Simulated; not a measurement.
# Br8Pa2, PBEsol: a self-consistent calculation at fixed positions

Program: an electronic-structure code (development build), plane waves with its own PAW datasets. The cell is strained, with displaced atoms. It was generated, and needn't be a real material.

## Input

Lengths are in Å, energies in eV and positions fractional. Keys for the starting density, mixing and convergence are left out.

```yaml
crystal:
  lattice:
    - [-4.456371, 4.478907, 4.110034]
    - [4.540935, -4.436725, 4.157033]
    - [4.512851, 4.493205, -4.063255]
  atoms:
    - { symbol: Br, position: [0.426563, 0.825916, 0.58461] }
    - { symbol: Br, position: [0.769235, 0.706174, 0.394656] }
    - { symbol: Br, position: [0.780756, 0.841615, 0.906797] }
    - { symbol: Br, position: [0.793434, 0.338977, 0.075004] }
    - { symbol: Br, position: [0.637793, 0.199119, 0.440531] }
    - { symbol: Br, position: [0.177939, 0.648721, 0.943182] }
    - { symbol: Br, position: [0.279758, 0.224267, 0.132409] }
    - { symbol: Br, position: [0.131984, 0.190661, 0.532837] }
    - { symbol: Pa, position: [0.102731, 0.884362, 0.264937] }
    - { symbol: Pa, position: [0.836419, 0.111582, 0.731397] }
kpoints:
  mp_grid: { grid: [3, 3, 3], shift: [0.0, 0.0, 0.5] }
magnetization:
  spin_polarized: false
scf:
  occupations: { method: cold, width: 0.0709 }
  lower_state_search: "off"
hamiltonian:
  pseudopotentials: { kind: paw }
  xc: pbesol
basis:
  ecutwfc: 420
```

## Result

- Free energy: -48836.8178 eV per cell, -4883.6818 eV per atom (its zero depends on the PAW datasets)
- Energy extrapolated to zero smearing: -48836.7953 eV per cell
- Valence electrons: 82
- k-points at the start of the run: 14
- Spin: not polarised

Electrons near each atom are the smooth valence density's integral over a sphere (radii in Å: Br 1.40, Pa 1.40). The spheres may overlap, only waves up to 11 Å⁻¹ are summed, and the values aren't ionic charges.

| Atom | Electrons |
|---|---|
| Br 1 | 6.19 |
| Br 2 | 6.07 |
| Br 3 | 6.19 |
| Br 4 | 6.06 |
| Br 5 | 6.12 |
| Br 6 | 6.04 |
| Br 7 | 6.05 |
| Br 8 | 6.27 |
| Pa 9 | 9.69 |
| Pa 10 | 9.73 |

Long-wave Fourier components of the smooth valence density, as its integral over the cell times exp(-iG·r), in electrons:

| h k l | d, Å | Re | Im |
|---|---|---|---|
| 0 0 1 | 6.412 | -3.22 | -3.32 |
| 1 -1 0 | 6.333 | 0.61 | 0.75 |
| 0 1 0 | 6.167 | 17.2 | -1.08 |
| 1 0 0 | 6.110 | 12.5 | 6.09 |
| 0 1 -1 | 6.048 | -10.7 | -1.60 |
| 1 0 -1 | 6.042 | 15.8 | 0.27 |
| 1 -1 -1 | 4.526 | 19.6 | 4.30 |
| 1 -1 1 | 4.486 | -23.9 | -6.61 |
| 1 1 -1 | 4.133 | 3.09 | 5.71 |
| 0 1 1 | 3.679 | -5.20 | 3.52 |
| 1 0 1 | 3.655 | -2.23 | -2.68 |
| 1 -2 0 | 3.635 | 1.37 | 0.64 |
| 1 0 -2 | 3.612 | 1.48 | -3.02 |
| 0 1 -2 | 3.603 | 4.06 | -0.52 |

This state isn't known to be the ground state.
